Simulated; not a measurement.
# BaY2OsO5, PBE: a self-consistent calculation at fixed positions

Program: an electronic-structure code (development build), plane waves with its own PAW datasets. The cell is a known structure type with other elements put in, then strained and with its atoms displaced. It was generated, and needn't be a real material.

## Input

Lengths are in Å, energies in eV and positions fractional. Keys for the starting density, mixing and convergence are left out.

```yaml
crystal:
  lattice:
    - [0.038346, 5.810661, 0.016124]
    - [3.794165, 0.025034, 0.042829]
    - [1.851785, 2.902002, -5.732516]
  atoms:
    - { symbol: Ba, position: [0.503937, 0.009157, 0.994639] }
    - { symbol: "Y", position: [0.203892, 0.193596, 0.596922] }
    - { symbol: "Y", position: [0.79987, 0.804394, 0.401009] }
    - { symbol: Os, position: [0.998934, 0.506553, 0.997489] }
    - { symbol: O, position: [0.389725, 0.653027, 0.702712] }
    - { symbol: O, position: [0.909619, 0.646675, 0.709411] }
    - { symbol: O, position: [0.60657, 0.348104, 0.303086] }
    - { symbol: O, position: [0.093292, 0.353376, 0.296314] }
    - { symbol: O, position: [0.008697, 0.007027, 0.991778] }
kpoints:
  mp_grid: { grid: [4, 5, 3], shift: [0.5, 0.0, 0.5] }
magnetization:
  spin_polarized: false
scf:
  occupations: { method: fermi_dirac }
  lower_state_search: "off"
hamiltonian:
  pseudopotentials: { kind: paw }
  xc: pbe
basis:
  ecutwfc: 420
```

## Result

- Free energy: -27877.3096 eV per cell, -3097.4788 eV per atom (its zero depends on the PAW datasets)
- Energy extrapolated to zero smearing: -27877.2638 eV per cell
- Valence electrons: 78
- k-points at the start of the run: 30
- Spin: not polarised

Electrons near each atom are the smooth valence density's integral over a sphere (radii in Å: Ba 1.40, Y 1.40, Os 1.40, O 0.95). The spheres may overlap, only waves up to 11 Å⁻¹ are summed, and the values aren't ionic charges.

| Atom | Electrons |
|---|---|
| Ba 1 | 7.41 |
| Y 2 | 9.06 |
| Y 3 | 9.00 |
| Os 4 | 15.42 |
| O 5 | 5.66 |
| O 6 | 5.67 |
| O 7 | 5.65 |
| O 8 | 5.65 |
| O 9 | 5.95 |

Long-wave Fourier components of the smooth valence density, as its integral over the cell times exp(-iG·r), in electrons:

| h k l | d, Å | Re | Im |
|---|---|---|---|
| 0 0 1 | 5.761 | 5.69 | 0.77 |
| 1 0 0 | 5.199 | 17.4 | -0.30 |
| 1 0 1 | 5.177 | 17.8 | 0.36 |
| 0 1 0 | 3.627 | -8.57 | -0.02 |
| 0 1 1 | 3.579 | -9.74 | 0.51 |
| 1 0 -1 | 3.212 | 0.86 | -0.25 |
| 1 0 2 | 3.196 | -0.31 | 0.54 |
| 1 1 1 | 3.196 | 1.57 | 0.18 |
| 1 -1 0 | 3.157 | 1.32 | -0.84 |
| 2 0 1 | 2.905 | 8.97 | 0.05 |
| 0 0 2 | 2.880 | 5.03 | 1.51 |
| 1 1 0 | 2.821 | -14.9 | 0.28 |
| 1 -1 1 | 2.787 | -14.2 | -0.67 |
| 1 1 2 | 2.769 | -14.7 | -0.12 |

This state isn't known to be the ground state.
